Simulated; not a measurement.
# Ru2O5BaPr, PBE: a self-consistent calculation at fixed positions

Program: an electronic-structure code (development build), plane waves with its own PAW datasets. The cell is a crystal's, with a point defect. It was generated, and needn't be a real material.

## Input

Lengths are in Å, energies in eV and positions fractional. Keys for the starting density, mixing and convergence are left out.

```yaml
crystal:
  lattice:
    - [4.055768, 0.030955, -0.005862]
    - [0.030955, 4.050687, 0.00841]
    - [-0.011448, 0.016423, 7.87083]
  atoms:
    - { symbol: Ru, position: [0.501555, 0.496827, 0.247947] }
    - { symbol: Ru, position: [0.503813, 0.497458, 0.75537] }
    - { symbol: O, position: [0.496888, 0.99077, 0.227914] }
    - { symbol: O, position: [0.493796, 0.998325, 0.783789] }
    - { symbol: O, position: [0.01623, 0.49288, 0.783612] }
    - { symbol: Ba, position: [0.004423, 0.9997, 0.001323] }
    - { symbol: Pr, position: [0.001766, 0.005045, 0.501322] }
    - { symbol: O, position: [0.498666, 0.499223, 0.994619] }
    - { symbol: O, position: [0.488139, 0.500296, 0.502398] }
kpoints:
  mp_grid: { grid: [5, 5, 3], shift: [0.5, 0.5, 0.0] }
magnetization:
  spin_polarized: false
scf:
  occupations: { method: fermi_dirac }
  lower_state_search: "off"
hamiltonian:
  pseudopotentials: { kind: paw }
  xc: pbe
basis:
  ecutwfc: 420
```

## Result

- Free energy: -27479.9168 eV per cell, -3053.3241 eV per atom (its zero depends on the PAW datasets)
- Energy extrapolated to zero smearing: -27479.5833 eV per cell
- Valence electrons: 85
- k-points at the start of the run: 38
- Spin: not polarised

Electrons near each atom are the smooth valence density's integral over a sphere (radii in Å: Ru 1.40, O 0.95, Ba 1.40, Pr 1.40). The spheres may overlap, only waves up to 11 Å⁻¹ are summed, and the values aren't ionic charges.

| Atom | Electrons |
|---|---|
| Ru 1 | 15.36 |
| Ru 2 | 15.75 |
| O 3 | 5.65 |
| O 4 | 5.67 |
| O 5 | 5.68 |
| Ba 6 | 7.48 |
| Pr 7 | 10.25 |
| O 8 | 5.73 |
| O 9 | 5.67 |

Long-wave Fourier components of the smooth valence density, as its integral over the cell times exp(-iG·r), in electrons:

| h k l | d, Å | Re | Im |
|---|---|---|---|
| 0 0 1 | 7.871 | 1.18 | 5.83 |
| 1 0 0 | 4.055 | -25.8 | -1.09 |
| 0 1 0 | 4.050 | -15.6 | -0.57 |
| 0 0 2 | 3.935 | -14.6 | 3.30 |
| 1 0 -1 | 3.609 | -3.99 | -4.52 |
| 0 1 1 | 3.608 | -1.71 | -4.67 |
| 1 0 1 | 3.601 | -3.11 | 4.77 |
| 0 1 -1 | 3.595 | -2.50 | 5.06 |
| 1 1 0 | 2.888 | 22.5 | -0.24 |
| 1 -1 0 | 2.844 | 22.0 | 0.40 |
| 0 1 2 | 2.828 | 13.9 | -1.79 |
| 1 0 -2 | 2.828 | 21.6 | -0.70 |
| 1 0 2 | 2.820 | 21.9 | 0.35 |
| 0 1 -2 | 2.817 | 13.5 | 1.89 |

This state isn't known to be the ground state.
